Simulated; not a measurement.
# Ca2Li3Pb3, PBE: a self-consistent calculation at fixed positions

Program: an electronic-structure code (development build), plane waves with its own PAW datasets. The cell is a crystal's, with a point defect. It was generated, and needn't be a real material.

## Input

Lengths are in Å, energies in eV and positions fractional. Keys for the starting density, mixing and convergence are left out.

```yaml
crystal:
  lattice:
    - [2.339956, 4.247983, -0.060141]
    - [-2.554517, 4.37186, -0.069062]
    - [0.019875, -0.166187, 10.901387]
  atoms:
    - { symbol: Ca, position: [0.975088, 0.022425, 0.323567] }
    - { symbol: Ca, position: [0.963487, 0.018201, 0.006192] }
    - { symbol: Li, position: [0.644876, 0.706881, 0.236702] }
    - { symbol: Li, position: [0.604752, 0.701223, 0.773961] }
    - { symbol: Li, position: [0.257438, 0.364969, 0.512628] }
    - { symbol: Pb, position: [0.330123, 0.303238, 0.15637] }
    - { symbol: Pb, position: [0.382761, 0.223228, 0.836903] }
    - { symbol: Pb, position: [0.644187, 0.703536, 0.514724] }
kpoints:
  mp_grid: { grid: [4, 4, 2], shift: [0.0, 0.5, 0.0] }
magnetization:
  spin_polarized: false
scf:
  occupations: { method: fermi_dirac }
  lower_state_search: "off"
hamiltonian:
  pseudopotentials: { kind: paw }
  xc: pbe
basis:
  ecutwfc: 420
```

## Result

- Free energy: -39967.9941 eV per cell, -4995.9993 eV per atom (its zero depends on the PAW datasets)
- Energy extrapolated to zero smearing: -39967.8946 eV per cell
- Valence electrons: 71
- k-points at the start of the run: 16
- Spin: not polarised

Electrons near each atom are the smooth valence density's integral over a sphere (radii in Å: Ca 1.40, Li 1.40, Pb 1.40). The spheres may overlap, only waves up to 11 Å⁻¹ are summed, and the values aren't ionic charges.

| Atom | Electrons |
|---|---|
| Ca 1 | 8.42 |
| Ca 2 | 8.42 |
| Li 3 | 2.70 |
| Li 4 | 2.73 |
| Li 5 | 2.62 |
| Pb 6 | 12.15 |
| Pb 7 | 12.06 |
| Pb 8 | 12.07 |

Long-wave Fourier components of the smooth valence density, as its integral over the cell times exp(-iG·r), in electrons:

| h k l | d, Å | Re | Im |
|---|---|---|---|
| 0 0 1 | 10.898 | 4.06 | -7.06 |
| 0 0 2 | 5.449 | 2.32 | 3.07 |
| 0 1 0 | 4.346 | 6.96 | -9.06 |
| 1 1 0 | 4.304 | -9.95 | 4.05 |
| 1 0 0 | 4.163 | -7.57 | -3.90 |
| 0 1 -1 | 4.061 | 7.98 | -14.9 |
| 1 1 -1 | 4.045 | 1.15 | 21.3 |
| 0 1 1 | 4.013 | 5.77 | -20.2 |
| 1 1 1 | 3.963 | 4.93 | 6.20 |
| 1 0 -1 | 3.905 | 3.51 | -2.58 |
| 1 0 1 | 3.873 | 2.25 | -20.9 |
| 0 0 3 | 3.632 | -17.0 | 2.37 |
| 1 1 -2 | 3.428 | 2.81 | -11.2 |
| 0 1 -2 | 3.427 | -1.42 | 0.89 |

This state isn't known to be the ground state.
